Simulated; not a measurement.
# K2Zn2Ga2, a composed functional: a self-consistent calculation at fixed positions

Program: an electronic-structure code (development build), plane waves with its own PAW datasets. The cell is a known structure type with other elements put in, at an estimated volume. It was generated, and needn't be a real material.

## Input

Lengths are in Å, energies in eV and positions fractional. Keys for the starting density, mixing and convergence are left out.

```yaml
crystal:
  lattice:
    - [4.313319, 0.0, 0.0]
    - [-2.156659, 3.735448, 0.0]
    - [0.0, 0.0, 9.975737]
  atoms:
    - { symbol: K, position: [0.0, 0.0, 0.0] }
    - { symbol: K, position: [0.0, 0.0, 0.5] }
    - { symbol: Zn, position: [0.3333, 0.6667, 0.75] }
    - { symbol: Zn, position: [0.6666, 0.3333, 0.25] }
    - { symbol: Ga, position: [0.3333, 0.6667, 0.25] }
    - { symbol: Ga, position: [0.6666, 0.3333, 0.75] }
kpoints:
  mp_grid: { grid: [3, 3, 1], shift: [0, 0, 0] }
magnetization:
  spin_polarized: false
scf:
  occupations: { method: fermi_dirac, width: 0.011 }
hamiltonian:
  pseudopotentials: { kind: paw }
  xc:
    exchange: hjs_pbesol
    correlation: pbesol
    exx: { coeff: 0.209, omega: 0.221 }
basis:
  ecutwfc: 420
```

## Result

The hybrid ran on the mesh above. Its free energy and density were then corrected to a 5×5×2 mesh, by adding the change that a PBEsol run showed between the two meshes.

- Free energy: -17129.5156 eV per cell, -2854.9193 eV per atom (its zero depends on the PAW datasets)
- Valence electrons: 68
- k-points at the start of the run: 4
- Spin: not polarised

Electrons near each atom are the smooth valence density's integral over a sphere (radii in Å: K 1.40, Zn 1.40, Ga 1.40). The spheres may overlap, only waves up to 11 Å⁻¹ are summed, and the values aren't ionic charges.

| Atom | Electrons |
|---|---|
| K 1 | 7.87 |
| K 2 | 7.87 |
| Zn 3 | 11.31 |
| Zn 4 | 11.31 |
| Ga 5 | 11.99 |
| Ga 6 | 11.99 |

Long-wave Fourier components of the smooth valence density, as its integral over the cell times exp(-iG·r), in electrons:

| h k l | d, Å | Re | Im |
|---|---|---|---|
| 0 0 2 | 4.988 | -29.4 | 0.00 |
| 0 1 0 | 3.735 | -7.43 | 0.00 |
| 1 0 0 | 3.735 | -7.47 | -0.02 |
| 1 -1 0 | 3.735 | -7.47 | -0.02 |
| 0 1 1 | 3.498 | 1.15 | 0.00 |
| 0 1 -1 | 3.498 | -1.15 | 0.00 |
| 1 -1 1 | 3.498 | 1.15 | -0.03 |
| 1 -1 -1 | 3.498 | -1.15 | 0.03 |
| 1 0 1 | 3.498 | -1.15 | 0.03 |
| 1 0 -1 | 3.498 | 1.15 | -0.03 |
| 0 1 2 | 2.990 | 27.4 | 0.00 |
| 0 1 -2 | 2.990 | 27.4 | 0.00 |
| 1 -1 2 | 2.990 | 27.5 | 0.01 |
| 1 -1 -2 | 2.990 | 27.5 | 0.01 |

This state isn't known to be the ground state.
